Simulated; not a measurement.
# K2PtS2, a composed functional: a self-consistent calculation at fixed positions

Program: an electronic-structure code (development build), plane waves with its own PAW datasets. The cell is strained, with displaced atoms. It was generated, and needn't be a real material.

## Input

Lengths are in Å, energies in eV and positions fractional. Keys for the starting density, mixing and convergence are left out.

```yaml
crystal:
  lattice:
    - [0.055909, 0.050231, 3.567945]
    - [4.887174, -3.552943, 1.807403]
    - [4.726614, 3.414443, -1.661479]
  atoms:
    - { symbol: K, position: [0.551263, 0.675111, 0.672812] }
    - { symbol: K, position: [0.595252, 0.247063, 0.35434] }
    - { symbol: Pt, position: [0.016689, 0.017278, 0.994865] }
    - { symbol: S, position: [0.692069, 0.788608, 0.241954] }
    - { symbol: S, position: [0.271852, 0.172785, 0.81649] }
kpoints:
  mp_grid: { grid: [4, 2, 2], shift: [0, 0, 0] }
magnetization:
  spin_polarized: false
scf:
  occupations: { method: fermi_dirac }
hamiltonian:
  pseudopotentials: { kind: paw }
  xc: { exchange: pbesol, correlation: pbesol, exx: { coeff: 0.369 } }
basis:
  ecutwfc: 420
```

## Result

The hybrid ran on the mesh above. Its free energy and density were then corrected to a 6×3×3 mesh, by adding the change that a PBEsol run showed between the two meshes.

- Free energy: -17283.2370 eV per cell, -3456.6474 eV per atom (its zero depends on the PAW datasets)
- Valence electrons: 48
- k-points at the start of the run: 12
- Spin: not polarised

Electrons near each atom are the smooth valence density's integral over a sphere (radii in Å: K 1.40, Pt 1.40, S 1.32). The spheres may overlap, only waves up to 11 Å⁻¹ are summed, and the values aren't ionic charges.

| Atom | Electrons |
|---|---|
| K 1 | 7.87 |
| K 2 | 7.86 |
| Pt 3 | 17.72 |
| S 4 | 5.46 |
| S 5 | 6.37 |

Long-wave Fourier components of the smooth valence density, as the integral over the cell of the density times exp(-iG·r), in electrons:

| h k l | d, Å | Re | Im |
|---|---|---|---|
| 0 1 0 | 5.747 | 15.7 | -2.05 |
| 0 0 1 | 5.585 | 9.73 | 0.74 |
| 0 1 1 | 4.803 | 13.9 | -3.19 |
| 0 1 -1 | 3.507 | 16.9 | 0.07 |
| 1 1 0 | 3.378 | 9.35 | -4.96 |
| 1 0 -1 | 3.309 | 9.98 | -5.19 |
| 1 0 0 | 3.216 | 0.64 | 3.38 |
| 1 1 -1 | 3.142 | -0.89 | -2.16 |
| 0 2 1 | 2.947 | 20.4 | 1.47 |
| 0 1 2 | 2.881 | 20.2 | 0.16 |
| 0 2 0 | 2.873 | -1.14 | -7.21 |
| 0 0 2 | 2.793 | 2.33 | 2.82 |
| 1 1 1 | 2.691 | 14.4 | -3.40 |
| 1 2 0 | 2.680 | 14.9 | -3.50 |

This state isn't known to be the ground state.
